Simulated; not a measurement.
# C4Zr4Se6Au3, PBE: a self-consistent calculation at fixed positions

Program: an electronic-structure code (development build), plane waves with its own PAW datasets. The cell is a stack of two films. It was generated, and needn't be a real material.

## Input

Lengths are in Å, energies in eV and positions fractional. Keys for the starting density, mixing and convergence are left out.

```yaml
crystal:
  lattice:
    - [3.547795, -0.00261, 0.047553]
    - [-1.776158, 3.161602, 0.014686]
    - [0.368899, 0.344542, 27.852053]
  atoms:
    - { symbol: C, position: [0.140195, 0.527365, 0.021089] }
    - { symbol: C, position: [0.463694, 0.188916, 0.107523] }
    - { symbol: C, position: [0.779722, 0.850147, 0.193321] }
    - { symbol: C, position: [0.127234, 0.511287, 0.280578] }
    - { symbol: Zr, position: [0.78756, 0.846235, 0.06401] }
    - { symbol: Zr, position: [0.137491, 0.531505, 0.149907] }
    - { symbol: Zr, position: [0.448289, 0.168614, 0.235668] }
    - { symbol: Zr, position: [0.804707, 0.852898, 0.321655] }
    - { symbol: Se, position: [0.364601, 0.843213, 0.523686] }
    - { symbol: Se, position: [0.357591, 0.848812, 0.734073] }
    - { symbol: Se, position: [0.352262, 0.835413, 0.945703] }
    - { symbol: Se, position: [0.693046, 0.50099, 0.415514] }
    - { symbol: Se, position: [0.690212, 0.494657, 0.629453] }
    - { symbol: Se, position: [0.692177, 0.485878, 0.836593] }
    - { symbol: Au, position: [0.022504, 0.164462, 0.471897] }
    - { symbol: Au, position: [0.028303, 0.1674, 0.68011] }
    - { symbol: Au, position: [0.020225, 0.174456, 0.892276] }
kpoints:
  mp_grid: { grid: [6, 6, 1], shift: [0.5, 0.0, 0.5] }
magnetization:
  spin_polarized: false
scf:
  occupations: { method: fermi_dirac }
  lower_state_search: "off"
hamiltonian:
  pseudopotentials: { kind: paw }
  xc: pbe
basis:
  ecutwfc: 420
```

## Result

- Free energy: -90001.5548 eV per cell, -5294.2091 eV per atom (its zero depends on the PAW datasets)
- Energy extrapolated to zero smearing: -90001.4184 eV per cell
- Valence electrons: 217
- k-points at the start of the run: 18
- Spin: not polarised

Electrons near each atom are the smooth valence density's integral over a sphere (radii in Å: C 1.06, Zr 1.40, Se 1.40, Au 1.40). The spheres may overlap, only waves up to 11 Å⁻¹ are summed, and the values aren't ionic charges.

| Atom | Electrons |
|---|---|
| C 1 | 3.46 |
| C 2 | 3.73 |
| C 3 | 3.74 |
| C 4 | 3.73 |
| Zr 5 | 10.08 |
| Zr 6 | 10.21 |
| Zr 7 | 10.18 |
| Zr 8 | 10.00 |
| Se 9 | 15.02 |
| Se 10 | 14.97 |
| Se 11 | 15.01 |
| Se 12 | 15.07 |
| Se 13 | 15.05 |
| Se 14 | 14.94 |
| Au 15 | 18.08 |
| Au 16 | 18.14 |
| Au 17 | 18.06 |

Long-wave Fourier components of the smooth valence density, as its integral over the cell times exp(-iG·r), in electrons:

| h k l | d, Å | Re | Im |
|---|---|---|---|
| 0 0 1 | 27.838 | -9.15 | 18.8 |
| 0 0 2 | 13.919 | 4.79 | 6.05 |
| 0 0 3 | 9.279 | -8.87 | 2.53 |
| 0 0 4 | 6.960 | -6.03 | 36.2 |
| 0 0 5 | 5.568 | -38.9 | -25.2 |
| 0 0 6 | 4.640 | 6.46 | -2.26 |
| 0 0 7 | 3.977 | -4.31 | -1.25 |
| 0 0 8 | 3.480 | -3.05 | -2.50 |
| 0 1 0 | 3.160 | 4.34 | 0.98 |
| 0 1 1 | 3.148 | 8.24 | 10.0 |
| 0 1 -1 | 3.131 | -1.22 | 3.73 |
| 0 1 2 | 3.098 | 9.55 | 4.31 |
| 1 -1 0 | 3.095 | 3.40 | 3.79 |
| 0 0 9 | 3.093 | -17.9 | 17.0 |

This state isn't known to be the ground state.
